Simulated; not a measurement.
# Sr2Mg2F8Ir, r2SCAN: a self-consistent calculation at fixed positions

Program: an electronic-structure code (development build), plane waves with its own PAW datasets. The cell is a crystal's, with a point defect. It was generated, and needn't be a real material.

## Input

Lengths are in Å, energies in eV and positions fractional. Keys for the starting density, mixing and convergence are left out.

```yaml
crystal:
  lattice:
    - [4.06484, -0.026918, 0.059218]
    - [2.081949, -7.216599, 0.054282]
    - [-0.084804, 0.019203, -5.930663]
  atoms:
    - { symbol: Sr, position: [0.36332, 0.31746, 0.948552] }
    - { symbol: Sr, position: [0.65798, 0.676881, 0.465077] }
    - { symbol: Mg, position: [0.91831, 0.158894, 0.38732] }
    - { symbol: Mg, position: [0.058985, 0.839894, 0.895433] }
    - { symbol: F, position: [0.835038, 0.325333, 0.687283] }
    - { symbol: F, position: [0.160273, 0.669937, 0.161292] }
    - { symbol: F, position: [0.059944, 0.937848, 0.57531] }
    - { symbol: F, position: [0.957892, 0.068853, 0.073032] }
    - { symbol: F, position: [0.819718, 0.398912, 0.207897] }
    - { symbol: F, position: [0.22364, 0.590687, 0.720968] }
    - { symbol: F, position: [0.427627, 0.177664, 0.371482] }
    - { symbol: F, position: [0.564963, 0.830936, 0.880356] }
    - { symbol: Ir, position: [0.338289, 0.015241, 0.67593] }
kpoints:
  mp_grid: { grid: [5, 3, 3], shift: [0.0, 0.5, 0.5] }
magnetization:
  spin_polarized: false
scf:
  occupations: { method: fermi_dirac, width: 0.0271 }
  lower_state_search: "off"
hamiltonian:
  pseudopotentials: { kind: paw }
  xc: r2scan
basis:
  ecutwfc: 500
```

## Result

- Free energy: -29396.6153 eV per cell, -2261.2781 eV per atom (its zero depends on the PAW datasets)
- Energy extrapolated to zero smearing: -29396.6041 eV per cell
- Valence electrons: 113
- k-points at the start of the run: 23
- Spin: not polarised

Electrons near each atom are the smooth valence density's integral over a sphere (radii in Å: Sr 1.40, Mg 1.40, F 0.96, Ir 1.40). The spheres may overlap, only waves up to 11 Å⁻¹ are summed, and the values aren't ionic charges.

| Atom | Electrons |
|---|---|
| Sr 1 | 8.08 |
| Sr 2 | 8.03 |
| Mg 3 | 9.90 |
| Mg 4 | 9.93 |
| F 5 | 6.74 |
| F 6 | 6.74 |
| F 7 | 7.45 |
| F 8 | 6.79 |
| F 9 | 6.76 |
| F 10 | 6.77 |
| F 11 | 6.78 |
| F 12 | 6.89 |
| Ir 13 | 18.29 |

Long-wave Fourier components of the smooth valence density, as its integral over the cell times exp(-iG·r), in electrons:

| h k l | d, Å | Re | Im |
|---|---|---|---|
| 0 1 0 | 7.202 | 19.0 | -2.64 |
| 0 0 1 | 5.929 | -4.62 | 14.0 |
| 0 1 -1 | 4.592 | 5.32 | -4.74 |
| 0 1 1 | 4.563 | -17.7 | 17.9 |
| 1 1 0 | 3.924 | 12.3 | -9.76 |
| 1 0 0 | 3.897 | 10.8 | -10.4 |
| 0 2 0 | 3.601 | -3.17 | -2.50 |
| 1 1 -1 | 3.318 | 0.29 | 19.8 |
| 1 0 -1 | 3.296 | -10.9 | 2.64 |
| 1 1 1 | 3.229 | 6.52 | 9.86 |
| 1 0 1 | 3.219 | 18.4 | -10.8 |
| 1 2 0 | 3.122 | -5.84 | -8.98 |
| 0 2 -1 | 3.087 | 11.3 | 5.64 |
| 1 -1 0 | 3.082 | -5.60 | -8.80 |

This state isn't known to be the ground state.
